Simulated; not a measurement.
# Al2S8P2, PBE: a self-consistent calculation at fixed positions

Program: an electronic-structure code (development build), plane waves with its own PAW datasets. The cell matches entry 1528186 of the Crystallography Open Database, at 1.022 times its volume per atom.

## Input

Lengths are in Å, energies in eV and positions fractional. Keys for the starting density, mixing and convergence are left out.

```yaml
crystal:
  lattice:
    - [5.651483, 0.0, 0.0]
    - [0.0, 5.711926, 0.0]
    - [0.0, 0.0, 9.116919]
  atoms:
    - { symbol: Al, position: [0.5, 0.0, 0.5] }
    - { symbol: S, position: [0.2, 0.26, 0.125] }
    - { symbol: S, position: [0.8, 0.74, 0.125] }
    - { symbol: S, position: [0.2, 0.74, 0.875] }
    - { symbol: S, position: [0.8, 0.26, 0.875] }
    - { symbol: Al, position: [0.0, 0.0, 0.0] }
    - { symbol: S, position: [0.74, 0.8, 0.63] }
    - { symbol: S, position: [0.26, 0.2, 0.63] }
    - { symbol: S, position: [0.74, 0.2, 0.37] }
    - { symbol: S, position: [0.26, 0.8, 0.37] }
    - { symbol: P, position: [0.0, 0.5, 0.0] }
    - { symbol: P, position: [0.0, 0.0, 0.5] }
kpoints:
  mp_grid: { grid: [3, 3, 2], shift: [0.0, 0.5, 0.0] }
magnetization:
  spin_polarized: false
scf:
  occupations: { method: fermi_dirac }
  lower_state_search: "off"
hamiltonian:
  pseudopotentials: { kind: paw }
  xc: pbe
basis:
  ecutwfc: 420
```

## Result

- Free energy: -9808.3220 eV per cell, -817.3602 eV per atom (its zero depends on the PAW datasets)
- Energy extrapolated to zero smearing: -9808.3218 eV per cell
- Valence electrons: 64
- k-points at the start of the run: 8
- Spin: not polarised

Electrons near each atom are the smooth valence density's integral over a sphere (radii in Å: Al 1.40, S 1.32, P 1.39). The spheres may overlap, only waves up to 11 Å⁻¹ are summed, and the values aren't ionic charges.

| Atom | Electrons |
|---|---|
| Al 1 | 3.20 |
| S 2 | 5.46 |
| S 3 | 5.46 |
| S 4 | 5.46 |
| S 5 | 5.46 |
| Al 6 | 2.88 |
| S 7 | 5.39 |
| S 8 | 5.39 |
| S 9 | 5.39 |
| S 10 | 5.39 |
| P 11 | 5.27 |
| P 12 | 4.82 |

Long-wave Fourier components of the smooth valence density, as its integral over the cell times exp(-iG·r), in electrons:

| h k l | d, Å | Re | Im |
|---|---|---|---|
| 0 0 1 | 9.117 | 0.52 | 0.00 |
| 0 1 0 | 5.712 | 8.30 | 0.00 |
| 1 0 0 | 5.652 | 11.9 | 0.00 |
| 0 1 1 | 4.840 | -10.8 | 0.00 |
| 0 1 -1 | 4.840 | -10.8 | 0.00 |
| 1 0 1 | 4.803 | 7.55 | 0.00 |
| 1 0 -1 | 4.803 | 7.55 | 0.00 |
| 0 0 2 | 4.559 | 8.04 | 0.00 |
| 1 1 0 | 4.017 | -0.67 | 0.00 |
| 1 -1 0 | 4.017 | -0.67 | 0.00 |
| 1 1 1 | 3.676 | -2.64 | -0.26 |
| 1 1 -1 | 3.676 | -2.64 | 0.26 |
| 1 -1 1 | 3.676 | -2.64 | 0.26 |
| 1 -1 -1 | 3.676 | -2.64 | -0.26 |

This state isn't known to be the ground state.
